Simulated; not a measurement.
# HOHo, r2SCAN: a self-consistent calculation at fixed positions

Program: an electronic-structure code (development build), plane waves with its own PAW datasets. The system is an isolated atom, molecule or cluster in a periodic box.

## Input

Lengths are in Å, energies in eV and positions fractional. Keys for the starting density, mixing and convergence are left out.

```yaml
crystal:
  lattice:
    - [14.024762, 0.0, 0.0]
    - [0.0, 12.934182, 0.0]
    - [0.0, 0.0, 12.799416]
  atoms:
    - { symbol: H, position: [0.414330323, 0.463511221, 0.535248059] }
    - { symbol: O, position: [0.474755886, 0.449265712, 0.546003951] }
    - { symbol: Ho, position: [0.585669677, 0.550734288, 0.453996049] }
kpoints:
  mp_grid: { grid: [1, 1, 1], shift: [0.0, 0.0, 0.0] }
magnetization:
  spin_polarized: false
scf:
  occupations: { method: fermi_dirac }
  lower_state_search: standard
hamiltonian:
  pseudopotentials: { kind: paw }
  xc: r2scan
basis:
  ecutwfc: 500
```

## Result

- Free energy: -11910.5179 eV per cell, -3970.1726 eV per atom (its zero depends on the PAW datasets)
- Energy extrapolated to zero smearing: -11910.2653 eV per cell
- Valence electrons: 28
- k-points at the start of the run: 1
- Spin: not polarised

Electrons near each atom are the smooth valence density's integral over a sphere (radii in Å: H 0.66, O 0.95, Ho 1.40). The spheres may overlap, only waves up to 11 Å⁻¹ are summed, and the values aren't ionic charges.

| Atom | Electrons |
|---|---|
| H 1 | 1.33 |
| O 2 | 5.87 |
| Ho 3 | 18.79 |

Long-wave Fourier components of the smooth valence density, as its integral over the cell times exp(-iG·r), in electrons:

| h k l | d, Å | Re | Im |
|---|---|---|---|
| 1 0 0 | 14.025 | -24.3 | 8.88 |
| 0 1 0 | 12.934 | -25.8 | 4.08 |
| 0 0 1 | 12.799 | -26.1 | -3.70 |
| 1 1 0 | 9.508 | 18.9 | -11.3 |
| 1 -1 0 | 9.508 | 26.0 | -5.04 |
| 1 0 1 | 9.454 | 25.9 | -5.40 |
| 1 0 -1 | 9.454 | 19.4 | -11.0 |
| 0 1 1 | 9.098 | 26.4 | -0.38 |
| 0 1 -1 | 9.098 | 21.7 | -7.13 |
| 1 1 1 | 7.633 | -22.7 | 8.64 |
| 1 1 -1 | 7.633 | -12.6 | 12.2 |
| 1 -1 1 | 7.633 | -25.2 | 1.33 |
| 1 -1 -1 | 7.633 | -23.3 | 8.05 |
| 2 0 0 | 7.012 | 15.1 | -13.8 |

This state isn't known to be the ground state.
